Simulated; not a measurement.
# O6HfNa2H6, PBE: a self-consistent calculation at fixed positions

Program: an electronic-structure code (development build), plane waves with its own PAW datasets. The cell is strained, with displaced atoms. It was generated, and needn't be a real material.

## Input

Lengths are in Å, energies in eV and positions fractional. Keys for the starting density, mixing and convergence are left out.

```yaml
crystal:
  lattice:
    - [2.98149, 1.802928, 4.751316]
    - [-3.06343, 1.788565, 4.808495]
    - [-0.053408, -3.598895, 4.782614]
  atoms:
    - { symbol: O, position: [0.570866, 0.88159, 0.28445] }
    - { symbol: O, position: [0.291736, 0.581312, 0.87159] }
    - { symbol: O, position: [0.872243, 0.281719, 0.590152] }
    - { symbol: O, position: [0.420404, 0.139777, 0.702954] }
    - { symbol: O, position: [0.724028, 0.412206, 0.126045] }
    - { symbol: O, position: [0.129998, 0.714122, 0.418805] }
    - { symbol: Hf, position: [0.509871, 0.488617, 0.507467] }
    - { symbol: Na, position: [0.834871, 0.839522, 0.838132] }
    - { symbol: Na, position: [0.167259, 0.168018, 0.152936] }
    - { symbol: H, position: [0.642856, 0.932172, 0.371954] }
    - { symbol: H, position: [0.363419, 0.647711, 0.934999] }
    - { symbol: H, position: [0.936534, 0.373563, 0.635693] }
    - { symbol: H, position: [0.364758, 0.057164, 0.636433] }
    - { symbol: H, position: [0.636757, 0.362596, 0.04993] }
    - { symbol: H, position: [0.066442, 0.624514, 0.365903] }
kpoints:
  mp_grid: { grid: [4, 4, 4], shift: [0.5, 0.0, 0.0] }
magnetization:
  spin_polarized: false
scf:
  occupations: { method: fermi_dirac }
  lower_state_search: "off"
hamiltonian:
  pseudopotentials: { kind: paw }
  xc: pbe
basis:
  ecutwfc: 420
```

## Result

- Free energy: -22203.5108 eV per cell, -1480.2341 eV per atom (its zero depends on the PAW datasets)
- Energy extrapolated to zero smearing: -22203.5108 eV per cell
- Valence electrons: 86
- k-points at the start of the run: 32
- Spin: not polarised

Electrons near each atom are the smooth valence density's integral over a sphere (radii in Å: O 0.95, Hf 1.40, Na 1.40, H 0.66). The spheres may overlap, only waves up to 11 Å⁻¹ are summed, and the values aren't ionic charges.

| Atom | Electrons |
|---|---|
| O 1 | 5.80 |
| O 2 | 5.86 |
| O 3 | 5.88 |
| O 4 | 5.87 |
| O 5 | 5.79 |
| O 6 | 5.83 |
| Hf 7 | 24.16 |
| Na 8 | 8.32 |
| Na 9 | 8.34 |
| H 10 | 0.95 |
| H 11 | 1.06 |
| H 12 | 1.03 |
| H 13 | 1.00 |
| H 14 | 0.92 |
| H 15 | 0.99 |

Long-wave Fourier components of the smooth valence density, as its integral over the cell times exp(-iG·r), in electrons:

| h k l | d, Å | Re | Im |
|---|---|---|---|
| 0 0 1 | 5.051 | -18.3 | 1.51 |
| 0 1 0 | 4.966 | -18.5 | -2.39 |
| 1 0 0 | 4.931 | -18.9 | 1.09 |
| 1 1 1 | 4.780 | -35.1 | 0.84 |
| 1 1 0 | 4.309 | 16.3 | 0.63 |
| 0 1 1 | 4.288 | 16.4 | -0.15 |
| 1 0 1 | 4.210 | 16.1 | -1.80 |
| 1 0 -1 | 3.097 | 17.9 | -0.26 |
| 0 1 -1 | 3.084 | 16.4 | 2.09 |
| 1 -1 0 | 3.022 | 16.0 | -1.95 |
| 1 1 2 | 2.987 | 6.41 | -0.94 |
| 1 2 1 | 2.985 | 6.73 | 1.22 |
| 2 1 1 | 2.943 | 7.53 | -2.17 |
| 1 1 -1 | 2.650 | -3.98 | -2.23 |

This state isn't known to be the ground state.
